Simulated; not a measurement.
# Na6Mo2O6N2, PBE: a self-consistent calculation at fixed positions

Program: an electronic-structure code (development build), plane waves with its own PAW datasets. The cell is disordered. It was generated, and needn't be a real material.

## Input

Lengths are in Å, energies in eV and positions fractional. Keys for the starting density, mixing and convergence are left out.

```yaml
crystal:
  lattice:
    - [5.64051, 0.275897, -0.996502]
    - [-1.260055, 6.576515, 0.31868]
    - [-0.347163, -0.197509, 7.03414]
  atoms:
    - { symbol: Na, position: [0.434751, 0.465687, 0.253363] }
    - { symbol: Na, position: [0.171325, 0.059554, 0.114029] }
    - { symbol: Na, position: [0.256776, 0.518392, 0.814683] }
    - { symbol: Na, position: [0.711254, 0.470707, 0.670864] }
    - { symbol: Mo, position: [0.078514, 0.653917, 0.404693] }
    - { symbol: Mo, position: [0.011753, 0.884183, 0.720581] }
    - { symbol: O, position: [0.02021, 0.281621, 0.32464] }
    - { symbol: O, position: [0.558332, 0.853945, 0.711904] }
    - { symbol: O, position: [0.872969, 0.172177, 0.811756] }
    - { symbol: O, position: [0.275089, 0.035675, 0.46708] }
    - { symbol: Na, position: [0.747808, 0.729469, 0.027793] }
    - { symbol: Na, position: [0.636971, 0.954001, 0.371342] }
    - { symbol: "N", position: [0.250976, 0.284983, 0.551593] }
    - { symbol: "N", position: [0.616775, 0.200849, 0.102713] }
    - { symbol: O, position: [0.416936, 0.172466, 0.823861] }
    - { symbol: O, position: [0.952263, 0.426973, 0.006481] }
kpoints:
  mp_grid: { grid: [3, 3, 3], shift: [0.5, 0.0, 0.0] }
magnetization:
  spin_polarized: false
scf:
  occupations: { method: fermi_dirac }
  lower_state_search: "off"
hamiltonian:
  pseudopotentials: { kind: paw }
  xc: pbe
basis:
  ecutwfc: 420
```

## Result

- Free energy: -22976.3605 eV per cell, -1436.0225 eV per atom (its zero depends on the PAW datasets)
- Energy extrapolated to zero smearing: -22976.0948 eV per cell
- Valence electrons: 128
- k-points at the start of the run: 14
- Spin: not polarised

Electrons near each atom are the smooth valence density's integral over a sphere (radii in Å: Na 1.40, Mo 1.40, O 0.95, N 1.02). The spheres may overlap, only waves up to 11 Å⁻¹ are summed, and the values aren't ionic charges.

| Atom | Electrons |
|---|---|
| Na 1 | 8.29 |
| Na 2 | 8.33 |
| Na 3 | 8.36 |
| Na 4 | 8.32 |
| Mo 5 | 12.16 |
| Mo 6 | 12.07 |
| O 7 | 5.34 |
| O 8 | 5.32 |
| O 9 | 5.31 |
| O 10 | 5.37 |
| Na 11 | 8.36 |
| Na 12 | 8.31 |
| N 13 | 4.31 |
| N 14 | 4.22 |
| O 15 | 5.26 |
| O 16 | 5.30 |

Long-wave Fourier components of the smooth valence density, as its integral over the cell times exp(-iG·r), in electrons:

| h k l | d, Å | Re | Im |
|---|---|---|---|
| 0 0 1 | 6.867 | -4.29 | 7.16 |
| 0 1 0 | 6.632 | 0.93 | -0.64 |
| 1 0 0 | 5.532 | 11.0 | -5.23 |
| 1 0 -1 | 4.867 | 4.09 | 6.37 |
| 0 1 -1 | 4.779 | 1.34 | -8.96 |
| 0 1 1 | 4.762 | -6.55 | -5.12 |
| 1 -1 0 | 4.583 | 7.54 | -5.22 |
| 1 -1 -1 | 4.177 | 2.80 | -0.74 |
| 1 1 0 | 3.977 | -9.23 | 6.25 |
| 1 0 1 | 3.906 | -5.28 | 10.9 |
| 1 1 -1 | 3.711 | 1.65 | -12.4 |
| 1 -1 1 | 3.529 | 10.6 | 3.06 |
| 0 0 2 | 3.434 | -13.6 | 6.62 |
| 0 2 0 | 3.316 | 11.7 | 1.21 |

This state isn't known to be the ground state.
